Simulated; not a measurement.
# Ag5Zr, a composed functional: a self-consistent calculation at fixed positions

Program: an electronic-structure code (development build), plane waves with its own PAW datasets. The cell is a known structure type with other elements put in, at an estimated volume. It was generated, and needn't be a real material.

## Input

Lengths are in Å, energies in eV and positions fractional. Keys for the starting density, mixing and convergence are left out.

```yaml
crystal:
  lattice:
    - [5.327301, 0.0, 0.0]
    - [-2.663651, 4.613579, 0.0]
    - [0.0, 0.0, 4.40196]
  atoms:
    - { symbol: Ag, position: [0.3333, 0.6667, 0.0] }
    - { symbol: Ag, position: [0.6666, 0.3333, 0.0] }
    - { symbol: Ag, position: [0.5, 0.0, 0.5] }
    - { symbol: Ag, position: [0.5, 0.5, 0.5] }
    - { symbol: Ag, position: [0.0, 0.5, 0.5] }
    - { symbol: Zr, position: [0.0, 0.0, 0.0] }
kpoints:
  mp_grid: { grid: [4, 4, 4], shift: [0.0, 0.0, 0.5] }
magnetization:
  spin_polarized: false
scf:
  occupations: { method: methfessel_paxton, width: 0.2366 }
  lower_state_search: "off"
hamiltonian:
  pseudopotentials: { kind: paw }
  xc: { exchange: rpbe, correlation: pbe }
basis:
  ecutwfc: 420
```

## Result

- Free energy: -42181.3575 eV per cell, -7030.2263 eV per atom (its zero depends on the PAW datasets)
- Energy extrapolated to zero smearing: -42181.3610 eV per cell
- Valence electrons: 107
- k-points at the start of the run: 14
- Spin: not polarised

Electrons near each atom are the smooth valence density's integral over a sphere (radii in Å: Ag 1.40, Zr 1.40). The spheres may overlap, only waves up to 11 Å⁻¹ are summed, and the values aren't ionic charges.

| Atom | Electrons |
|---|---|
| Ag 1 | 18.31 |
| Ag 2 | 18.31 |
| Ag 3 | 18.34 |
| Ag 4 | 18.34 |
| Ag 5 | 18.34 |
| Zr 6 | 9.72 |

Long-wave Fourier components of the smooth valence density, as its integral over the cell times exp(-iG·r), in electrons:

| h k l | d, Å | Re | Im |
|---|---|---|---|
| 0 1 0 | 4.614 | -23.1 | 0.00 |
| 1 0 0 | 4.614 | -23.1 | 0.00 |
| 1 -1 0 | 4.614 | -23.1 | 0.00 |
| 0 0 1 | 4.402 | -7.30 | 0.00 |
| 0 1 1 | 3.185 | 6.21 | 0.00 |
| 0 1 -1 | 3.185 | 6.21 | 0.00 |
| 1 0 1 | 3.185 | 6.20 | 0.00 |
| 1 0 -1 | 3.185 | 6.20 | 0.00 |
| 1 -1 1 | 3.185 | 6.20 | 0.00 |
| 1 -1 -1 | 3.185 | 6.20 | 0.00 |
| 1 1 0 | 2.664 | 16.4 | 0.01 |
| 1 -2 0 | 2.664 | 16.4 | 0.01 |
| 2 -1 0 | 2.664 | 16.4 | 0.01 |
| 0 2 0 | 2.307 | 24.0 | 0.00 |

This state isn't known to be the ground state.
